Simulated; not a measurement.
# CuF4, r2SCAN0: a self-consistent calculation at fixed positions

Program: an electronic-structure code (development build), plane waves with its own PAW datasets. The cell is a known structure type with other elements put in, at an estimated volume. It was generated, and needn't be a real material.

## Input

Lengths are in Å, energies in eV and positions fractional. Keys for the starting density, mixing and convergence are left out.

```yaml
crystal:
  lattice:
    - [0.0, 3.995878, 0.0]
    - [3.995878, 0.0, 0.0]
    - [1.997939, 1.997939, -3.976278]
  atoms:
    - { symbol: Cu, position: [0.0, 0.0, 0.0], spin: 1.0 }
    - { symbol: F, position: [0.5, 0.0, 0.0] }
    - { symbol: F, position: [0.0, 0.5, 0.0] }
    - { symbol: F, position: [0.2277, 0.2277, 0.5446] }
    - { symbol: F, position: [0.7723, 0.7723, 0.4554] }
kpoints:
  mp_grid: { grid: [5, 5, 5], shift: [0, 0, 0] }
magnetization:
  spin_polarized: true
scf:
  occupations: { method: fermi_dirac }
hamiltonian:
  pseudopotentials: { kind: paw }
  xc: r2scan0
basis:
  ecutwfc: 500
```

## Result

- Free energy: -9859.2231 eV per cell, -1971.8446 eV per atom (its zero depends on the PAW datasets)
- Energy extrapolated to zero smearing: -9859.2231 eV per cell
- Valence electrons: 47
- k-points at the start of the run: 18
- Spin: collinear
- Total spin moment of the cell: about 3.0 μB

Electrons near each atom are the smooth valence density's integral over a sphere (radii in Å: Cu 1.40, F 0.96). The spheres may overlap, only waves up to 11 Å⁻¹ are summed, and the values aren't ionic charges. The spin moments are the program's own, from other spheres that don't overlap.

| Atom | Electrons | Spin moment, μB |
|---|---|---|
| Cu 1 | 19.06 | 1.33 |
| F 2 | 6.72 | 0.20 |
| F 3 | 6.72 | 0.20 |
| F 4 | 6.36 | 0.84 |
| F 5 | 6.65 | 0.35 |

Long-wave Fourier components of the smooth valence density, as its integral over the cell times exp(-iG·r), in electrons:

| h k l | d, Å | Re | Im |
|---|---|---|---|
| 0 0 1 | 3.976 | 16.4 | -0.11 |
| 0 1 0 | 3.571 | 16.7 | 0.28 |
| 0 1 1 | 3.571 | 16.7 | -0.28 |
| 1 0 0 | 3.571 | 16.7 | 0.28 |
| 1 0 1 | 3.571 | 16.7 | -0.28 |
| 1 1 1 | 2.825 | 13.6 | 0.00 |
| 1 -1 0 | 2.825 | 13.4 | 0.00 |
| 1 1 0 | 2.303 | -5.48 | 0.03 |
| 1 1 2 | 2.303 | -5.48 | -0.03 |
| 1 -1 1 | 2.303 | -5.27 | -0.08 |
| 1 -1 -1 | 2.303 | -5.27 | 0.08 |
| 0 1 2 | 2.209 | 8.44 | 0.20 |
| 0 1 -1 | 2.209 | 8.44 | -0.20 |
| 1 0 2 | 2.209 | 8.43 | 0.20 |

This state isn't known to be the ground state.
